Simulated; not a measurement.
# Ni3B2Er, a composed functional: a self-consistent calculation at fixed positions

Program: an electronic-structure code (development build), plane waves with its own PAW datasets. The cell is a known structure type with other elements put in, at an estimated volume. It was generated, and needn't be a real material.

## Input

Lengths are in Å, energies in eV and positions fractional. Keys for the starting density, mixing and convergence are left out.

```yaml
crystal:
  lattice:
    - [5.17274068, 0.0, 0.0]
    - [2.58637034, -4.48207321, 0.0]
    - [0.04693594, 0.0, -2.99476374]
  atoms:
    - { symbol: Ni, position: [0.5, 0.5, 0.5] }
    - { symbol: Ni, position: [0.0, 0.5, 0.5] }
    - { symbol: B, position: [0.336, 0.328, 0.0] }
    - { symbol: B, position: [0.664, 0.672, 0.0] }
    - { symbol: Er, position: [0.0, 0.0, 0.0] }
    - { symbol: Ni, position: [0.5, 0.0, 0.5] }
kpoints:
  mp_grid: { grid: [4, 4, 6], shift: [0.0, 0.0, 0.0] }
magnetization:
  spin_polarized: false
scf:
  occupations: { method: fermi_dirac }
  lower_state_search: standard
hamiltonian:
  pseudopotentials: { kind: paw }
  xc: { exchange: r2scan, correlation: pbe }
basis:
  ecutwfc: 500
```

## Result

- Free energy: -29944.0913 eV per cell, -4990.6819 eV per atom (its zero depends on the PAW datasets)
- Energy extrapolated to zero smearing: -29943.8761 eV per cell
- Valence electrons: 82
- k-points at the start of the run: 34
- Spin: not polarised

Electrons near each atom are the smooth valence density's integral over a sphere (radii in Å: Ni 1.38, B 1.15, Er 1.40). The spheres may overlap, only waves up to 11 Å⁻¹ are summed, and the values aren't ionic charges.

| Atom | Electrons |
|---|---|
| Ni 1 | 18.14 |
| Ni 2 | 18.14 |
| B 3 | 2.85 |
| B 4 | 2.85 |
| Er 5 | 20.03 |
| Ni 6 | 18.19 |

Long-wave Fourier components of the smooth valence density, as its integral over the cell times exp(-iG·r), in electrons:

| h k l | d, Å | Re | Im |
|---|---|---|---|
| 0 1 0 | 4.482 | 0.03 | 0.00 |
| 1 0 0 | 4.480 | -0.16 | 0.00 |
| 1 1 0 | 4.480 | -0.16 | 0.00 |
| 0 0 1 | 2.995 | -23.6 | 0.00 |
| 1 2 0 | 2.587 | 2.43 | 0.00 |
| 1 -1 0 | 2.587 | 2.43 | 0.00 |
| 2 1 0 | 2.586 | 2.42 | 0.00 |
| 1 0 1 | 2.506 | 24.1 | 0.00 |
| 1 1 1 | 2.506 | 24.1 | 0.00 |
| 0 1 1 | 2.490 | 24.1 | 0.00 |
| 0 1 -1 | 2.490 | 24.1 | 0.00 |
| 1 0 -1 | 2.474 | 23.9 | 0.00 |
| 1 1 -1 | 2.474 | 23.9 | 0.00 |
| 0 2 0 | 2.241 | 45.0 | 0.00 |

This state isn't known to be the ground state.
